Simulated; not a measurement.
# Br8Ta2, PBEsol: a self-consistent calculation at fixed positions

Program: an electronic-structure code (development build), plane waves with its own PAW datasets. The cell is a known structure type with other elements put in, then strained and with its atoms displaced. It was generated, and needn't be a real material.

## Input

Lengths are in Å, energies in eV and positions fractional. Keys for the starting density, mixing and convergence are left out.

```yaml
crystal:
  lattice:
    - [-0.107441, 7.509125, 0.170692]
    - [4.034761, -3.705654, 4.44994]
    - [4.502021, 3.577473, -4.692533]
  atoms:
    - { symbol: Br, position: [0.663337, 0.188656, 0.85668] }
    - { symbol: Br, position: [0.343265, 0.801907, 0.123284] }
    - { symbol: Br, position: [0.267853, 0.747804, 0.699574] }
    - { symbol: Br, position: [0.230668, 0.254442, 0.310703] }
    - { symbol: Br, position: [0.731412, 0.259857, 0.307297] }
    - { symbol: Br, position: [0.793645, 0.747799, 0.690627] }
    - { symbol: Br, position: [0.221191, 0.25834, 0.80258] }
    - { symbol: Br, position: [0.77088, 0.75768, 0.183615] }
    - { symbol: Ta, position: [0.237845, 0.003199, 0.987482] }
    - { symbol: Ta, position: [0.794368, 0.998215, 0.978122] }
kpoints:
  mp_grid: { grid: [3, 3, 3], shift: [0.0, 0.5, 0.0] }
magnetization:
  spin_polarized: false
scf:
  occupations: { method: gaussian, width: 0.0749 }
  lower_state_search: "off"
hamiltonian:
  pseudopotentials: { kind: paw }
  xc: pbesol
basis:
  ecutwfc: 420
```

## Result

- Free energy: -41512.6333 eV per cell, -4151.2633 eV per atom (its zero depends on the PAW datasets)
- Energy extrapolated to zero smearing: -41512.6333 eV per cell
- Valence electrons: 82
- k-points at the start of the run: 14
- Spin: not polarised

Electrons near each atom are the smooth valence density's integral over a sphere (radii in Å: Br 1.40, Ta 1.40). The spheres may overlap, only waves up to 11 Å⁻¹ are summed, and the values aren't ionic charges.

| Atom | Electrons |
|---|---|
| Br 1 | 6.21 |
| Br 2 | 6.17 |
| Br 3 | 6.17 |
| Br 4 | 6.08 |
| Br 5 | 6.06 |
| Br 6 | 6.18 |
| Br 7 | 6.10 |
| Br 8 | 6.10 |
| Ta 9 | 11.20 |
| Ta 10 | 11.23 |

Long-wave Fourier components of the smooth valence density, as its integral over the cell times exp(-iG·r), in electrons:

| h k l | d, Å | Re | Im |
|---|---|---|---|
| 0 0 1 | 6.569 | 25.5 | 2.97 |
| 0 1 0 | 6.011 | 24.4 | -0.08 |
| 1 0 0 | 5.968 | 0.40 | -0.38 |
| 1 -1 1 | 5.710 | 0.58 | 0.40 |
| 1 -1 0 | 5.698 | 3.77 | -0.08 |
| 1 0 1 | 5.555 | 2.82 | 0.92 |
| 0 1 -1 | 4.643 | 23.5 | -1.10 |
| 0 1 1 | 4.252 | 17.2 | 3.18 |
| 1 0 -1 | 3.777 | -1.94 | -1.40 |
| 2 -1 1 | 3.750 | -14.9 | 3.56 |
| 1 -1 2 | 3.606 | -1.67 | -0.16 |
| 1 -1 -1 | 3.598 | 0.50 | 0.49 |
| 1 1 0 | 3.520 | -0.20 | 0.40 |
| 1 0 2 | 3.469 | 0.09 | -0.10 |

This state isn't known to be the ground state.
